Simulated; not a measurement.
# EuAs, a composed functional: a self-consistent calculation at fixed positions

Program: an electronic-structure code (development build), plane waves with its own PAW datasets. The cell is a known structure type with other elements put in, at an estimated volume. It was generated, and needn't be a real material.

## Input

Lengths are in Å, energies in eV and positions fractional. Keys for the starting density, mixing and convergence are left out.

```yaml
crystal:
  lattice:
    - [0.0, 3.098367, 3.098367]
    - [3.098367, 0.0, 3.098367]
    - [3.098367, 3.098367, 0.0]
  atoms:
    - { symbol: Eu, position: [0.0, 0.0, 0.0] }
    - { symbol: As, position: [0.5, 0.5, 0.5] }
kpoints:
  mp_grid: { grid: [5, 5, 5], shift: [0.0, 0.0, 0.0] }
magnetization:
  spin_polarized: false
scf:
  occupations: { method: fermi_dirac }
  lower_state_search: standard
hamiltonian:
  pseudopotentials: { kind: paw }
  xc: { exchange: r2scan, correlation: pbesol }
basis:
  ecutwfc: 500
```

## Result

- Free energy: -13657.6307 eV per cell, -6828.8154 eV per atom (its zero depends on the PAW datasets)
- Energy extrapolated to zero smearing: -13657.6175 eV per cell
- Valence electrons: 32
- k-points at the start of the run: 63 (the crystal's symmetry wasn't imposed)
- Spin: not polarised

Electrons near each atom are the smooth valence density's integral over a sphere (radii in Å: Eu 1.40, As 1.40). The spheres may overlap, only waves up to 11 Å⁻¹ are summed, and the values aren't ionic charges.

| Atom | Electrons |
|---|---|
| Eu 1 | 14.53 |
| As 2 | 14.17 |

Long-wave Fourier components of the smooth valence density, as the integral over the cell of the density times exp(-iG·r), in electrons:

| h k l | d, Å | Re | Im |
|---|---|---|---|
| 0 0 1 | 3.578 | -0.36 | 0.00 |
| 0 1 0 | 3.578 | -0.36 | 0.00 |
| 1 0 0 | 3.578 | -0.36 | 0.00 |
| 1 1 1 | 3.578 | -0.36 | 0.00 |
| 0 1 1 | 3.098 | 20.2 | 0.00 |
| 1 0 1 | 3.098 | 20.2 | 0.00 |
| 1 1 0 | 3.098 | 20.2 | 0.00 |
| 1 2 1 | 2.191 | 14.5 | 0.00 |
| 2 1 1 | 2.191 | 14.5 | 0.00 |
| 0 1 -1 | 2.191 | 14.5 | 0.00 |
| 1 0 -1 | 2.191 | 14.5 | 0.00 |
| 1 1 2 | 2.191 | 14.5 | 0.00 |
| 1 -1 0 | 2.191 | 14.5 | 0.00 |
| 0 1 2 | 1.868 | -1.29 | 0.00 |

This state isn't known to be the ground state. Spin polarisation was switched off, and a magnetic state may lie much lower.
